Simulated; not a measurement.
# CaS, B3LYP: a self-consistent calculation at fixed positions

Program: an electronic-structure code (development build), plane waves with its own PAW datasets. The cell is a known structure type with other elements put in, at an estimated volume. It was generated, and needn't be a real material.

## Input

Lengths are in Å, energies in eV and positions fractional. Keys for the starting density, mixing and convergence are left out.

```yaml
crystal:
  lattice:
    - [0.0, 2.907268, 2.907268]
    - [2.907268, 0.0, 2.907268]
    - [2.907268, 2.907268, 0.0]
  atoms:
    - { symbol: Ca, position: [0.0, 0.0, 0.0] }
    - { symbol: S, position: [0.5, 0.5, 0.5] }
kpoints:
  mp_grid: { grid: [3, 3, 3], shift: [0, 0, 0] }
magnetization:
  spin_polarized: false
scf:
  occupations: { method: cold, width: 0.0117 }
hamiltonian:
  pseudopotentials: { kind: paw }
  xc: b3lyp
basis:
  ecutwfc: 420
```

## Result

The hybrid ran on the mesh above. Its free energy and density were then corrected to a 5×5×5 mesh, by adding the change that a BLYP run showed between the two meshes.

- Free energy: -2734.5910 eV per cell, -1367.2955 eV per atom (its zero depends on the PAW datasets)
- Valence electrons: 16
- k-points at the start of the run: 4
- Spin: not polarised

Electrons near each atom are the smooth valence density's integral over a sphere (radii in Å: Ca 1.40, S 1.32). The spheres may overlap, only waves up to 11 Å⁻¹ are summed, and the values aren't ionic charges.

| Atom | Electrons |
|---|---|
| Ca 1 | 8.38 |
| S 2 | 5.41 |

Long-wave Fourier components of the smooth valence density, as its integral over the cell times exp(-iG·r), in electrons:

| h k l | d, Å | Re | Im |
|---|---|---|---|
| 0 1 0 | 3.357 | 2.84 | 0.00 |
| 1 0 0 | 3.357 | 2.84 | 0.00 |
| 0 0 1 | 3.357 | 2.84 | 0.00 |
| 1 1 1 | 3.357 | 2.84 | 0.00 |
| 0 1 1 | 2.907 | 8.04 | 0.00 |
| 1 0 1 | 2.907 | 8.04 | 0.00 |
| 1 1 0 | 2.907 | 8.04 | 0.00 |
| 1 -1 0 | 2.056 | 4.60 | 0.00 |
| 0 1 -1 | 2.056 | 4.60 | 0.00 |
| 1 0 -1 | 2.056 | 4.60 | 0.00 |
| 1 1 2 | 2.056 | 4.60 | 0.00 |
| 1 2 1 | 2.056 | 4.60 | 0.00 |
| 2 1 1 | 2.056 | 4.60 | 0.00 |
| 1 -1 1 | 1.753 | 2.60 | 0.00 |

This state isn't known to be the ground state.
